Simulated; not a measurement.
# TlAgCs2Br6, a composed functional: a self-consistent calculation at fixed positions

Program: an electronic-structure code (development build), plane waves with its own PAW datasets. The cell is a known structure type with other elements put in, at an estimated volume. It was generated, and needn't be a real material.

## Input

Lengths are in Å, energies in eV and positions fractional. Keys for the starting density, mixing and convergence are left out.

```yaml
crystal:
  lattice:
    - [0.0, 5.63079, 5.63079]
    - [5.63079, 0.0, 5.63079]
    - [5.63079, 5.63079, 0.0]
  atoms:
    - { symbol: Tl, position: [0.0, 0.0, 0.0] }
    - { symbol: Ag, position: [0.5, 0.5, 0.5] }
    - { symbol: Cs, position: [0.25, 0.25, 0.25] }
    - { symbol: Cs, position: [0.75, 0.75, 0.75] }
    - { symbol: Br, position: [0.25055, 0.74945, 0.25055] }
    - { symbol: Br, position: [0.25055, 0.74945, 0.74945] }
    - { symbol: Br, position: [0.74945, 0.25055, 0.74945] }
    - { symbol: Br, position: [0.74945, 0.25055, 0.25055] }
    - { symbol: Br, position: [0.25055, 0.25055, 0.74945] }
    - { symbol: Br, position: [0.74945, 0.74945, 0.25055] }
kpoints:
  mp_grid: { grid: [3, 3, 3], shift: [0.0, 0.0, 0.0] }
magnetization:
  spin_polarized: false
scf:
  occupations: { method: gaussian, width: 0.0175 }
  lower_state_search: "off"
hamiltonian:
  pseudopotentials: { kind: paw }
  xc: { exchange: rpw86, correlation: pbe }
basis:
  ecutwfc: 420
```

## Result

- Free energy: -47531.8748 eV per cell, -4753.1875 eV per atom (its zero depends on the PAW datasets)
- Energy extrapolated to zero smearing: -47531.8740 eV per cell
- Valence electrons: 92
- k-points at the start of the run: 4
- Spin: not polarised

Electrons near each atom are the smooth valence density's integral over a sphere (radii in Å: Tl 1.40, Ag 1.40, Cs 1.40, Br 1.40). The spheres may overlap, only waves up to 11 Å⁻¹ are summed, and the values aren't ionic charges.

| Atom | Electrons |
|---|---|
| Tl 1 | 11.14 |
| Ag 2 | 17.87 |
| Cs 3 | 6.65 |
| Cs 4 | 6.65 |
| Br 5 | 6.03 |
| Br 6 | 6.03 |
| Br 7 | 6.03 |
| Br 8 | 6.03 |
| Br 9 | 6.03 |
| Br 10 | 6.03 |

Long-wave Fourier components of the smooth valence density, as its integral over the cell times exp(-iG·r), in electrons:

| h k l | d, Å | Re | Im |
|---|---|---|---|
| 0 0 1 | 6.502 | -6.30 | 0.00 |
| 0 1 0 | 6.502 | -6.30 | 0.00 |
| 1 0 0 | 6.502 | -6.30 | 0.00 |
| 1 1 1 | 6.502 | -6.30 | 0.00 |
| 0 1 1 | 5.631 | 25.5 | 0.00 |
| 1 0 1 | 5.631 | 25.5 | 0.00 |
| 1 1 0 | 5.631 | 25.5 | 0.00 |
| 0 1 -1 | 3.982 | 24.1 | 0.00 |
| 1 0 -1 | 3.982 | 24.1 | 0.00 |
| 1 1 2 | 3.982 | 24.1 | 0.00 |
| 1 2 1 | 3.982 | 24.1 | 0.00 |
| 1 -1 0 | 3.982 | 24.1 | 0.00 |
| 2 1 1 | 3.982 | 24.1 | 0.00 |
| 0 1 2 | 3.396 | -5.92 | 0.00 |

This state isn't known to be the ground state.
